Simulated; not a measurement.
# Si2Sb2Gd, a composed functional +U: a self-consistent calculation at fixed positions

Program: an electronic-structure code (development build), plane waves with its own PAW datasets. The cell is a known structure type with other elements put in, then strained and with its atoms displaced. It was generated, and needn't be a real material.

## Input

Lengths are in Å, energies in eV and positions fractional. Keys for the starting density, mixing and convergence are left out.

```yaml
crystal:
  lattice:
    - [0.026393, 4.359735, -0.007154]
    - [4.378829, 0.026393, -0.045305]
    - [2.261051, 2.202292, -5.734571]
  atoms:
    - { symbol: Si, position: [0.353867, 0.379067, 0.233164] }
    - { symbol: Si, position: [0.64533, 0.597343, 0.749274] }
    - { symbol: Sb, position: [0.761954, 0.268139, 0.473776] }
    - { symbol: Sb, position: [0.231203, 0.725111, 0.514985] }
    - { symbol: Gd, position: [0.012505, 0.027875, 0.97365] }
kpoints:
  mp_grid: { grid: [5, 5, 3], shift: [0.0, 0.5, 0.0] }
magnetization:
  spin_polarized: false
scf:
  occupations: { method: fermi_dirac }
hamiltonian:
  pseudopotentials: { kind: paw }
  xc: { exchange: slater, correlation: lda }
  hubbard:
    projectors: all-electron-ortho-atomic
    sites: [{ species: Gd, l: f, u_eff: 6.69 }]
basis:
  ecutwfc: 420
```

## Result

- Free energy: -23005.6174 eV per cell, -4601.1235 eV per atom (its zero depends on the PAW datasets)
- Energy extrapolated to zero smearing: -23005.5620 eV per cell
- Valence electrons: 56
- k-points at the start of the run: 38
- Spin: not polarised

Electrons near each atom are the smooth valence density's integral over a sphere (radii in Å: Si 1.40, Sb 1.40, Gd 1.40). The spheres may overlap, only waves up to 11 Å⁻¹ are summed, and the values aren't ionic charges.

| Atom | Electrons |
|---|---|
| Si 1 | 3.41 |
| Si 2 | 3.49 |
| Sb 3 | 13.39 |
| Sb 4 | 13.40 |
| Gd 5 | 15.92 |

Eigenvalues of the Hubbard occupation matrices (for one spin):

- Gd 5 4f: 0.00 0.00 0.00 0.98 0.99 0.99 0.99

Long-wave Fourier components of the smooth valence density, as its integral over the cell times exp(-iG·r), in electrons:

| h k l | d, Å | Re | Im |
|---|---|---|---|
| 0 0 1 | 5.707 | -9.85 | 1.64 |
| 0 1 1 | 4.116 | 10.6 | -0.49 |
| 1 0 1 | 4.077 | 10.4 | 0.99 |
| 1 0 0 | 4.068 | 12.7 | -0.99 |
| 0 1 0 | 4.060 | 6.76 | -2.59 |
| 1 1 1 | 3.108 | -4.88 | -2.08 |
| 1 -1 0 | 3.071 | -5.09 | 0.87 |
| 0 1 2 | 2.901 | 13.7 | 2.07 |
| 1 0 2 | 2.871 | 8.15 | 2.42 |
| 1 0 -1 | 2.862 | 7.55 | -2.50 |
| 0 0 2 | 2.854 | 24.2 | 4.30 |
| 0 1 -1 | 2.843 | 15.1 | -3.44 |
| 1 1 2 | 2.749 | 26.3 | 2.67 |
| 1 -1 -1 | 2.718 | 25.6 | -1.21 |

This state isn't known to be the ground state.
